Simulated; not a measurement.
# Yb2Os4Si4, PBE: a self-consistent calculation at fixed positions

Program: an electronic-structure code (development build), plane waves with its own PAW datasets. The cell is a slab in vacuum. It was generated, and needn't be a real material.

## Input

Lengths are in Å, energies in eV and positions fractional. Keys for the starting density, mixing and convergence are left out.

```yaml
crystal:
  lattice:
    - [5.743166, 0.0, 0.0]
    - [0.119305, 5.763701, 0.0]
    - [0.0, 0.0, 20.96195598]
  atoms:
    - { symbol: Yb, position: [0.239536, 0.132706, 0.44056429] }
    - { symbol: Yb, position: [0.757186, 0.403664, 0.56867609] }
    - { symbol: Os, position: [0.525957, 0.631965, 0.44042476] }
    - { symbol: Os, position: [0.022327, 0.906179, 0.56480205] }
    - { symbol: Os, position: [0.997858, 0.665159, 0.45211029] }
    - { symbol: Os, position: [0.511903, 0.910335, 0.56978637] }
    - { symbol: Si, position: [0.755339, 0.276275, 0.40549651] }
    - { symbol: Si, position: [0.249384, 0.580261, 0.53243908] }
    - { symbol: Si, position: [0.76294, 0.942788, 0.47571863] }
    - { symbol: Si, position: [0.268892, 0.209484, 0.59450349] }
kpoints:
  mp_grid: { grid: [3, 3, 1], shift: [0.0, 0.0, 0.0] }
magnetization:
  spin_polarized: false
scf:
  occupations: { method: fermi_dirac }
hamiltonian:
  pseudopotentials: { kind: paw }
  xc: pbe
efield:
  axis: 3
  dipole_correction: true
  amplitude: -0.237
basis:
  ecutwfc: 420
```

## Result

- Free energy: -75667.1613 eV per cell, -7566.7161 eV per atom (its zero depends on the PAW datasets)
- Energy extrapolated to zero smearing: -75666.9232 eV per cell
- Valence electrons: 128
- k-points at the start of the run: 5
- Spin: not polarised

Electrons near each atom are the smooth valence density's integral over a sphere (radii in Å: Yb 1.40, Os 1.40, Si 1.40). The spheres may overlap, only waves up to 11 Å⁻¹ are summed, and the values aren't ionic charges.

| Atom | Electrons |
|---|---|
| Yb 1 | 21.97 |
| Yb 2 | 21.96 |
| Os 3 | 14.74 |
| Os 4 | 14.95 |
| Os 5 | 15.09 |
| Os 6 | 14.85 |
| Si 7 | 3.21 |
| Si 8 | 3.99 |
| Si 9 | 4.42 |
| Si 10 | 3.71 |

Long-wave Fourier components of the smooth valence density, as its integral over the cell times exp(-iG·r), in electrons:

| h k l | d, Å | Re | Im |
|---|---|---|---|
| 0 0 1 | 20.962 | -116 | 4.04 |
| 0 0 2 | 10.481 | 85.2 | -6.06 |
| 0 0 3 | 6.987 | -43.4 | 4.96 |
| 0 1 0 | 5.764 | 4.05 | 5.82 |
| 1 0 0 | 5.742 | 2.43 | 1.55 |
| 0 1 1 | 5.557 | -3.26 | -3.99 |
| 0 1 -1 | 5.557 | -3.71 | -8.40 |
| 1 0 1 | 5.538 | -13.8 | -0.93 |
| 1 0 -1 | 5.538 | 8.29 | -1.03 |
| 0 0 4 | 5.240 | 1.47 | -0.88 |
| 0 1 2 | 5.050 | 1.46 | 3.53 |
| 0 1 -2 | 5.050 | 2.60 | 10.4 |
| 1 0 2 | 5.036 | 24.2 | -0.62 |
| 1 0 -2 | 5.036 | -17.0 | -0.42 |

This state isn't known to be the ground state.
